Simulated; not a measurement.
# Fe4Cr3MgP4, r2SCAN +U: a self-consistent calculation at fixed positions

Program: an electronic-structure code (development build), plane waves with its own PAW datasets. The cell is a crystal's, with a point defect. It was generated, and needn't be a real material.

## Input

Lengths are in Å, energies in eV and positions fractional. Keys for the starting density, mixing and convergence are left out.

```yaml
crystal:
  lattice:
    - [6.399779, -0.065016, 0.034995]
    - [-0.039781, 3.643625, -0.003897]
    - [0.039944, -0.007269, 6.649863]
  atoms:
    - { symbol: Fe, position: [0.13344, 0.273066, 0.551372] }
    - { symbol: Fe, position: [0.38916, 0.751665, 0.059025] }
    - { symbol: Fe, position: [0.677659, 0.242578, 0.938291] }
    - { symbol: Fe, position: [0.856192, 0.761562, 0.448845] }
    - { symbol: Cr, position: [0.002663, 0.260849, 0.152248] }
    - { symbol: Mg, position: [0.47987, 0.734105, 0.686717] }
    - { symbol: Cr, position: [0.530046, 0.282429, 0.320532] }
    - { symbol: Cr, position: [0.97282, 0.729317, 0.833925] }
    - { symbol: P, position: [0.760782, 0.274669, 0.632887] }
    - { symbol: P, position: [0.751239, 0.741258, 0.131639] }
    - { symbol: P, position: [0.269868, 0.26665, 0.877397] }
    - { symbol: P, position: [0.231357, 0.7355, 0.368573] }
kpoints:
  mp_grid: { grid: [3, 5, 3], shift: [0.5, 0.5, 0.0] }
magnetization:
  spin_polarized: false
scf:
  occupations: { method: fermi_dirac, width: 0.1265 }
  lower_state_search: "off"
hamiltonian:
  pseudopotentials: { kind: paw }
  xc: r2scan
  hubbard:
    projectors: all-electron-ortho-atomic
    sites:
      - { species: Cr, l: d, u_eff: 2.76 }
      - { species: Fe, l: d, u_eff: 4.1 }
total_charge: -1
basis:
  ecutwfc: 500
```

## Result

- Free energy: -33015.4561 eV per cell, -2751.2880 eV per atom (its zero depends on the PAW datasets)
- Energy extrapolated to zero smearing: -33015.3178 eV per cell
- Valence electrons: 137
- k-points at the start of the run: 23
- Spin: not polarised

Electrons near each atom are the smooth valence density's integral over a sphere (radii in Å: Fe 1.40, Cr 1.40, Mg 1.40, P 1.39). The spheres may overlap, only waves up to 11 Å⁻¹ are summed, and the values aren't ionic charges.

| Atom | Electrons |
|---|---|
| Fe 1 | 16.32 |
| Fe 2 | 16.36 |
| Fe 3 | 16.53 |
| Fe 4 | 16.36 |
| Cr 5 | 13.51 |
| Mg 6 | 9.33 |
| Cr 7 | 13.37 |
| Cr 8 | 13.46 |
| P 9 | 5.34 |
| P 10 | 5.36 |
| P 11 | 5.03 |
| P 12 | 5.08 |

Eigenvalues of the Hubbard occupation matrices (for one spin):

- Fe 1 3d: 0.43 0.65 0.82 0.83 0.88
- Fe 2 3d: 0.60 0.62 0.74 0.79 0.89
- Fe 3 3d: 0.41 0.57 0.84 0.86 0.91
- Fe 4 3d: 0.40 0.65 0.76 0.85 0.91
- Cr 5 3d: 0.26 0.39 0.48 0.67 0.85
- Cr 7 3d: 0.15 0.27 0.62 0.77 0.84
- Cr 8 3d: 0.15 0.22 0.66 0.73 0.84

Long-wave Fourier components of the smooth valence density, as its integral over the cell times exp(-iG·r), in electrons:

| h k l | d, Å | Re | Im |
|---|---|---|---|
| 0 0 1 | 6.649 | 4.38 | -2.39 |
| 1 0 0 | 6.398 | 5.18 | 7.62 |
| 1 0 1 | 4.637 | -12.7 | 7.32 |
| 1 0 -1 | 4.584 | -12.1 | -1.43 |
| 0 1 0 | 3.643 | -6.31 | -2.58 |
| 0 0 2 | 3.325 | 17.0 | 1.97 |
| 2 0 0 | 3.199 | 17.9 | 3.66 |
| 0 1 -1 | 3.198 | 11.1 | 0.79 |
| 1 -1 0 | 3.195 | -1.36 | 3.95 |
| 0 1 1 | 3.192 | -7.73 | 0.28 |
| 1 1 0 | 3.138 | 0.93 | -0.20 |
| 1 0 2 | 2.964 | -14.6 | -0.24 |
| 1 0 -2 | 2.937 | 24.1 | 1.79 |
| 2 0 1 | 2.896 | 8.68 | 0.56 |

This state isn't known to be the ground state.
